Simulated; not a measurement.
# Tl2Sc6B2, a composed functional: a self-consistent calculation at fixed positions

Program: an electronic-structure code (development build), plane waves with its own PAW datasets. The cell is strained, with displaced atoms. It was generated, and needn't be a real material.

## Input

Lengths are in Å, energies in eV and positions fractional. Keys for the starting density, mixing and convergence are left out.

```yaml
crystal:
  lattice:
    - [4.630658, -0.27689, -4.443316]
    - [-0.194965, 4.551031, 0.081925]
    - [4.644345, -0.113039, 4.457003]
  atoms:
    - { symbol: Tl, position: [0.022114, 0.981939, 0.008345] }
    - { symbol: Tl, position: [0.47802, 0.975406, 0.486822] }
    - { symbol: Sc, position: [0.2323, 0.515968, 0.758249] }
    - { symbol: Sc, position: [0.721247, 0.519879, 0.265556] }
    - { symbol: Sc, position: [0.021533, 0.995506, 0.489451] }
    - { symbol: Sc, position: [0.495231, 0.056821, 0.991618] }
    - { symbol: Sc, position: [0.264689, 0.503227, 0.258446] }
    - { symbol: Sc, position: [0.718391, 0.543347, 0.75569] }
    - { symbol: B, position: [0.974237, 0.486719, 0.4769] }
    - { symbol: B, position: [0.472264, 0.472665, 0.014868] }
kpoints:
  mp_grid: { grid: [3, 4, 3], shift: [0.0, 0.5, 0.0] }
magnetization:
  spin_polarized: false
scf:
  occupations: { method: fermi_dirac }
  lower_state_search: "off"
hamiltonian:
  pseudopotentials: { kind: paw }
  xc: { exchange: { slater: 0.8, b88: 0.2 }, correlation: vwn5 }
basis:
  ecutwfc: 420
```

## Result

- Free energy: -35399.3609 eV per cell, -3539.9361 eV per atom (its zero depends on the PAW datasets)
- Energy extrapolated to zero smearing: -35399.2396 eV per cell
- Valence electrons: 98
- k-points at the start of the run: 18
- Spin: not polarised

Electrons near each atom are the smooth valence density's integral over a sphere (radii in Å: Tl 1.40, Sc 1.40, B 1.15). The spheres may overlap, only waves up to 11 Å⁻¹ are summed, and the values aren't ionic charges.

| Atom | Electrons |
|---|---|
| Tl 1 | 11.48 |
| Tl 2 | 11.55 |
| Sc 3 | 9.64 |
| Sc 4 | 9.77 |
| Sc 5 | 9.72 |
| Sc 6 | 9.95 |
| Sc 7 | 9.96 |
| Sc 8 | 9.67 |
| B 9 | 2.94 |
| B 10 | 3.30 |

Long-wave Fourier components of the smooth valence density, as its integral over the cell times exp(-iG·r), in electrons:

| h k l | d, Å | Re | Im |
|---|---|---|---|
| 0 0 1 | 6.429 | -0.54 | -2.28 |
| 1 0 0 | 6.395 | -3.51 | -4.96 |
| 1 0 1 | 4.625 | -2.10 | 0.29 |
| 0 1 0 | 4.537 | -2.23 | 3.54 |
| 1 0 -1 | 4.448 | -1.61 | -1.14 |
| 1 -1 0 | 3.858 | 4.93 | -5.38 |
| 0 1 -1 | 3.765 | 1.49 | -2.90 |
| 0 1 1 | 3.651 | -1.33 | -3.86 |
| 1 1 0 | 3.560 | 1.26 | -0.76 |
| 1 -1 1 | 3.385 | 5.32 | -4.43 |
| 1 -1 -1 | 3.236 | 5.44 | -1.67 |
| 0 0 2 | 3.215 | 4.94 | 5.38 |
| 2 0 0 | 3.197 | 5.21 | -5.36 |
| 1 1 -1 | 3.119 | 4.87 | 8.16 |

This state isn't known to be the ground state.
